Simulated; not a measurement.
# S4Ge, r2SCAN: a self-consistent calculation at fixed positions

Program: an electronic-structure code (development build), plane waves with its own PAW datasets. The system is an isolated atom, molecule or cluster in a periodic box.

## Input

Lengths are in Å, energies in eV and positions fractional. Keys for the starting density, mixing and convergence are left out.

```yaml
crystal:
  lattice:
    - [10.789177, 0.0, 0.0]
    - [0.0, 10.49245, 0.0]
    - [0.0, 0.0, 10.62227]
  atoms:
    - { symbol: S, position: [0.66068579, 0.437785347, 0.655354182] }
    - { symbol: S, position: [0.480472339, 0.651089991, 0.468166012] }
    - { symbol: Ge, position: [0.519689573, 0.451637901, 0.515493961] }
    - { symbol: S, position: [0.33931421, 0.357137731, 0.587456161] }
    - { symbol: S, position: [0.562790117, 0.348910009, 0.344645818] }
kpoints:
  mp_grid: { grid: [1, 1, 1], shift: [0.0, 0.0, 0.0] }
magnetization:
  spin_polarized: false
scf:
  occupations: { method: gaussian, width: 0.1986 }
  lower_state_search: "off"
hamiltonian:
  pseudopotentials: { kind: paw }
  xc: r2scan
basis:
  ecutwfc: 500
```

## Result

- Free energy: -7920.7611 eV per cell, -1584.1522 eV per atom (its zero depends on the PAW datasets)
- Energy extrapolated to zero smearing: -7920.6045 eV per cell
- Valence electrons: 38
- k-points at the start of the run: 1
- Spin: not polarised

Electrons near each atom are the smooth valence density's integral over a sphere (radii in Å: S 1.32, Ge 1.40). The spheres may overlap, only waves up to 11 Å⁻¹ are summed, and the values aren't ionic charges.

| Atom | Electrons |
|---|---|
| S 1 | 5.11 |
| S 2 | 5.04 |
| Ge 3 | 13.51 |
| S 4 | 4.95 |
| S 5 | 5.07 |

Long-wave Fourier components of the smooth valence density, as its integral over the cell times exp(-iG·r), in electrons:

| h k l | d, Å | Re | Im |
|---|---|---|---|
| 1 0 0 | 10.789 | -30.0 | 3.13 |
| 0 0 1 | 10.622 | -29.9 | 3.11 |
| 0 1 0 | 10.492 | -27.9 | -10.5 |
| 1 0 1 | 7.569 | 24.5 | -0.79 |
| 1 0 -1 | 7.569 | 24.4 | -0.81 |
| 1 1 0 | 7.522 | 23.2 | 3.12 |
| 1 -1 0 | 7.522 | 21.5 | -10.4 |
| 0 1 1 | 7.465 | 23.9 | 2.89 |
| 0 1 -1 | 7.465 | 20.9 | 10.4 |
| 1 1 1 | 6.139 | -17.5 | -2.92 |
| 1 1 -1 | 6.139 | -19.7 | -2.05 |
| 1 -1 1 | 6.139 | -17.6 | 8.76 |
| 1 -1 -1 | 6.139 | -19.9 | 2.91 |
| 2 0 0 | 5.395 | 15.4 | -5.11 |

This state isn't known to be the ground state.
